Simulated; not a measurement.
# Mo2P2O10, r2SCAN: a self-consistent calculation at fixed positions

Program: an electronic-structure code (development build), plane waves with its own PAW datasets. The cell is strained, with displaced atoms. It was generated, and needn't be a real material.

## Input

Lengths are in Å, energies in eV and positions fractional. Keys for the starting density, mixing and convergence are left out.

```yaml
crystal:
  lattice:
    - [3.738688, 3.640664, -0.002284]
    - [3.744842, -3.646982, -0.001884]
    - [3.500685, -0.002597, -6.479793]
  atoms:
    - { symbol: Mo, position: [0.723791, 0.25945, 0.506263] }
    - { symbol: Mo, position: [0.265301, 0.750863, 0.999999] }
    - { symbol: P, position: [0.847257, 0.621369, 0.775562] }
    - { symbol: P, position: [0.6061, 0.838733, 0.277206] }
    - { symbol: O, position: [0.06489, 0.430277, 0.263078] }
    - { symbol: O, position: [0.391854, 0.075386, 0.764959] }
    - { symbol: O, position: [0.897371, 0.868186, 0.585744] }
    - { symbol: O, position: [0.871246, 0.89969, 0.090618] }
    - { symbol: O, position: [0.089031, 0.545571, 0.856814] }
    - { symbol: O, position: [0.550895, 0.094345, 0.363087] }
    - { symbol: O, position: [0.796339, 0.391159, 0.710996] }
    - { symbol: O, position: [0.372895, 0.801869, 0.232832] }
    - { symbol: O, position: [0.549507, 0.536419, 0.954453] }
    - { symbol: O, position: [0.538888, 0.553852, 0.457165] }
kpoints:
  mp_grid: { grid: [4, 4, 3], shift: [0.5, 0.0, 0.0] }
magnetization:
  spin_polarized: false
scf:
  occupations: { method: gaussian, width: 0.0225 }
  lower_state_search: "off"
hamiltonian:
  pseudopotentials: { kind: paw }
  xc: r2scan
basis:
  ecutwfc: 500
```

## Result

- Free energy: -17139.4857 eV per cell, -1224.2490 eV per atom (its zero depends on the PAW datasets)
- Energy extrapolated to zero smearing: -17139.4838 eV per cell
- Valence electrons: 98
- k-points at the start of the run: 24
- Spin: not polarised

Electrons near each atom are the smooth valence density's integral over a sphere (radii in Å: Mo 1.40, P 1.39, O 0.95). The spheres may overlap, only waves up to 11 Å⁻¹ are summed, and the values aren't ionic charges.

| Atom | Electrons |
|---|---|
| Mo 1 | 13.15 |
| Mo 2 | 13.03 |
| P 3 | 9.72 |
| P 4 | 9.93 |
| O 5 | 5.63 |
| O 6 | 5.68 |
| O 7 | 5.94 |
| O 8 | 5.91 |
| O 9 | 5.85 |
| O 10 | 5.82 |
| O 11 | 6.01 |
| O 12 | 6.11 |
| O 13 | 5.92 |
| O 14 | 6.01 |

Long-wave Fourier components of the smooth valence density, as its integral over the cell times exp(-iG·r), in electrons:

| h k l | d, Å | Re | Im |
|---|---|---|---|
| 0 0 1 | 6.478 | -1.01 | 0.39 |
| 0 1 0 | 4.888 | -6.74 | 10.2 |
| 1 0 0 | 4.881 | -7.60 | 8.87 |
| 0 1 1 | 4.802 | 2.15 | 15.7 |
| 1 0 1 | 4.796 | 0.73 | -16.7 |
| 1 1 1 | 3.739 | 0.65 | -1.70 |
| 1 -1 0 | 3.644 | -20.7 | -2.56 |
| 0 1 -1 | 3.371 | -8.04 | 25.1 |
| 1 0 -1 | 3.369 | 8.69 | -25.5 |
| 1 1 0 | 3.291 | 10.3 | 0.90 |
| 0 1 2 | 3.287 | 2.03 | -5.24 |
| 1 0 2 | 3.285 | 2.28 | -4.71 |
| 0 0 2 | 3.239 | 5.01 | 4.54 |
| 1 1 2 | 3.188 | 33.8 | 1.29 |

This state isn't known to be the ground state.
